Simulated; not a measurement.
# YbH2, r2SCANh: a self-consistent calculation at fixed positions

Program: an electronic-structure code (development build), plane waves with its own PAW datasets. The cell is a known structure type with other elements put in, then strained and with its atoms displaced. It was generated, and needn't be a real material.

## Input

Lengths are in Å, energies in eV and positions fractional. Keys for the starting density, mixing and convergence are left out.

```yaml
crystal:
  lattice:
    - [0.033029, 2.498811, 2.408505]
    - [2.537373, -0.018911, 2.460445]
    - [2.553655, 2.567033, -0.035193]
  atoms:
    - { symbol: Yb, position: [0.030685, 0.046805, 0.949929] }
    - { symbol: H, position: [0.185293, 0.277435, 0.290225] }
    - { symbol: H, position: [0.710953, 0.720708, 0.768615] }
kpoints:
  mp_grid: { grid: [4, 4, 4], shift: [0, 0, 0] }
magnetization:
  spin_polarized: false
scf:
  occupations: { method: fermi_dirac }
hamiltonian:
  pseudopotentials: { kind: paw }
  xc: r2scanh
basis:
  ecutwfc: 500
```

## Result

The hybrid ran on the mesh above. Its free energy and density were then corrected to a 6×6×6 mesh, by adding the change that an r2SCAN run showed between the two meshes.

- Free energy: -13836.9556 eV per cell, -4612.3185 eV per atom (its zero depends on the PAW datasets)
- Valence electrons: 26
- k-points at the start of the run: 36
- Spin: not polarised

Electrons near each atom are the smooth valence density's integral over a sphere (radii in Å: Yb 1.40, H 0.66). The spheres may overlap, only waves up to 11 Å⁻¹ are summed, and the values aren't ionic charges.

| Atom | Electrons |
|---|---|
| Yb 1 | 22.28 |
| H 2 | 0.74 |
| H 3 | 0.75 |

Long-wave Fourier components of the smooth valence density, as the integral over the cell of the density times exp(-iG·r), in electrons:

| h k l | d, Å | Re | Im |
|---|---|---|---|
| 0 0 1 | 2.940 | 15.4 | 5.04 |
| 0 1 0 | 2.916 | 15.3 | -4.69 |
| 1 1 1 | 2.885 | 16.2 | -2.72 |
| 1 0 0 | 2.836 | 15.8 | -2.99 |
| 1 0 1 | 2.541 | 13.3 | 1.60 |
| 0 1 1 | 2.529 | 13.4 | 0.55 |
| 1 1 0 | 2.451 | 11.4 | -7.22 |
| 1 1 2 | 1.810 | 11.4 | 1.48 |
| 0 1 -1 | 1.796 | 9.50 | -5.87 |
| 1 -1 0 | 1.775 | 11.1 | 1.30 |
| 1 2 1 | 1.766 | 10.0 | -4.53 |
| 1 0 -1 | 1.754 | 9.65 | -4.57 |
| 2 1 1 | 1.734 | 10.1 | -3.24 |
| 1 0 2 | 1.549 | 7.69 | 3.57 |

This state isn't known to be the ground state.
